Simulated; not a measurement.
# V2Te2, PBEsol +U: a self-consistent calculation at fixed positions

Program: an electronic-structure code (development build), plane waves with its own PAW datasets. The cell is a known structure type with other elements put in, at an estimated volume. It was generated, and needn't be a real material.

## Input

Lengths are in Å, energies in eV and positions fractional. Keys for the starting density, mixing and convergence are left out.

```yaml
crystal:
  lattice:
    - [5.87481759, 2.93740879, 2.93740879]
    - [2.93740879, 5.87481759, 2.93740879]
    - [2.93740879, 2.93740879, 5.87481759]
  atoms:
    - { symbol: V, position: [0.0, 0.0, 0.0], spin: 3.0 }
    - { symbol: V, position: [0.5, 0.5, 0.5], spin: -3.0 }
    - { symbol: Te, position: [0.25, 0.25, 0.25] }
    - { symbol: Te, position: [0.75, 0.75, 0.75] }
kpoints:
  mp_grid: { grid: [5, 5, 5], shift: [0.0, 0.0, 0.0] }
magnetization:
  spin_polarized: true
scf:
  occupations: { method: fermi_dirac }
hamiltonian:
  pseudopotentials: { kind: paw }
  xc: pbesol
  hubbard:
    projectors: all-electron-ortho-atomic
    sites: [{ species: V, l: d, u_eff: 6.57 }]
basis:
  ecutwfc: 420
```

## Result

- Free energy: -19568.5867 eV per cell, -4892.1467 eV per atom (its zero depends on the PAW datasets)
- Energy extrapolated to zero smearing: -19568.5867 eV per cell
- Valence electrons: 58
- k-points at the start of the run: 19
- Spin: collinear
- Total spin moment of the cell: about 0.0 μB

Electrons near each atom are the smooth valence density's integral over a sphere (radii in Å: V 1.40, Te 1.40). The spheres may overlap, only waves up to 11 Å⁻¹ are summed, and the values aren't ionic charges. The spin moments are the program's own, from other spheres that don't overlap.

| Atom | Electrons | Spin moment, μB |
|---|---|---|
| V 1 | 11.65 | 2.83 |
| V 2 | 11.65 | -2.83 |
| Te 3 | 14.29 | 0.00 |
| Te 4 | 14.29 | 0.00 |

Long-wave Fourier components of the smooth valence density, as the integral over the cell of the density times exp(-iG·r), in electrons:

| h k l | d, Å | Re | Im |
|---|---|---|---|
| 1 0 1 | 3.392 | -2.95 | 0.00 |
| 0 1 1 | 3.392 | -2.95 | 0.00 |
| 1 1 0 | 3.392 | -2.95 | 0.00 |
| 2 2 2 | 3.392 | -2.93 | 0.00 |
| 1 1 2 | 2.937 | 34.7 | 0.00 |
| 1 2 1 | 2.937 | 34.7 | 0.00 |
| 2 1 1 | 2.937 | 34.7 | 0.00 |
| 0 1 -1 | 2.077 | 24.6 | 0.00 |
| 1 0 -1 | 2.077 | 24.6 | 0.00 |
| 1 -1 0 | 2.077 | 24.6 | 0.00 |
| 2 3 3 | 2.077 | 24.7 | 0.00 |
| 3 2 3 | 2.077 | 24.7 | 0.00 |
| 3 3 2 | 2.077 | 24.7 | 0.00 |
| 0 0 2 | 1.771 | -0.02 | 0.00 |

This state isn't known to be the ground state.
